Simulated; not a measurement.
# Ge2BLi4, PBE: a self-consistent calculation at fixed positions

Program: an electronic-structure code (development build), plane waves with its own PAW datasets. The cell matches entry 2020535 of the Crystallography Open Database, at 0.975 times its volume per atom.

## Input

Lengths are in Å, energies in eV and positions fractional. Keys for the starting density, mixing and convergence are left out.

```yaml
crystal:
  lattice:
    - [4.422954, 0.0, 0.0]
    - [-2.211477, 3.830397, 0.0]
    - [-2.211477, 1.276799, 6.05544]
  atoms:
    - { symbol: Ge, position: [0.40695, 0.59305, 0.22085] }
    - { symbol: Ge, position: [0.26645, 0.73355, 0.79935] }
    - { symbol: B, position: [0.1244, 0.8756, 0.3732] }
    - { symbol: Li, position: [0.836, 0.164, 0.508] }
    - { symbol: Li, position: [0.7006, 0.2994, 0.1018] }
    - { symbol: Li, position: [0.9967, 0.0033, 0.9901] }
    - { symbol: Li, position: [0.541, 0.459, 0.623] }
kpoints:
  mp_grid: { grid: [5, 5, 3], shift: [0.5, 0.5, 0.0] }
magnetization:
  spin_polarized: false
scf:
  occupations: { method: fermi_dirac }
  lower_state_search: "off"
hamiltonian:
  pseudopotentials: { kind: paw }
  xc: pbe
basis:
  ecutwfc: 420
```

## Result

- Free energy: -9563.7340 eV per cell, -1366.2477 eV per atom (its zero depends on the PAW datasets)
- Energy extrapolated to zero smearing: -9563.6902 eV per cell
- Valence electrons: 43
- k-points at the start of the run: 24
- Spin: not polarised

Electrons near each atom are the smooth valence density's integral over a sphere (radii in Å: Ge 1.40, B 1.15, Li 1.40). The spheres may overlap, only waves up to 11 Å⁻¹ are summed, and the values aren't ionic charges.

| Atom | Electrons |
|---|---|
| Ge 1 | 12.87 |
| Ge 2 | 12.85 |
| B 3 | 2.27 |
| Li 4 | 2.66 |
| Li 5 | 2.79 |
| Li 6 | 2.80 |
| Li 7 | 2.78 |

Long-wave Fourier components of the smooth valence density, as its integral over the cell times exp(-iG·r), in electrons:

| h k l | d, Å | Re | Im |
|---|---|---|---|
| 0 0 1 | 6.055 | 4.64 | -1.53 |
| 0 1 0 | 3.748 | -8.34 | 13.7 |
| 1 0 0 | 3.748 | -8.34 | -13.7 |
| 1 -1 -1 | 3.748 | -8.35 | 13.7 |
| 0 1 1 | 3.529 | -4.97 | 9.85 |
| 1 0 -1 | 3.529 | -4.97 | -9.85 |
| 1 -1 0 | 3.529 | -4.95 | 9.85 |
| 0 0 2 | 3.028 | -12.8 | 0.00 |
| 0 1 -1 | 2.928 | 3.20 | -1.78 |
| 1 0 1 | 2.928 | 3.20 | 1.78 |
| 1 -1 -2 | 2.928 | 3.17 | -1.80 |
| 0 1 2 | 2.636 | 3.83 | -8.67 |
| 1 0 -2 | 2.636 | 3.83 | 8.67 |
| 1 -1 1 | 2.636 | 3.84 | -8.65 |

This state isn't known to be the ground state.
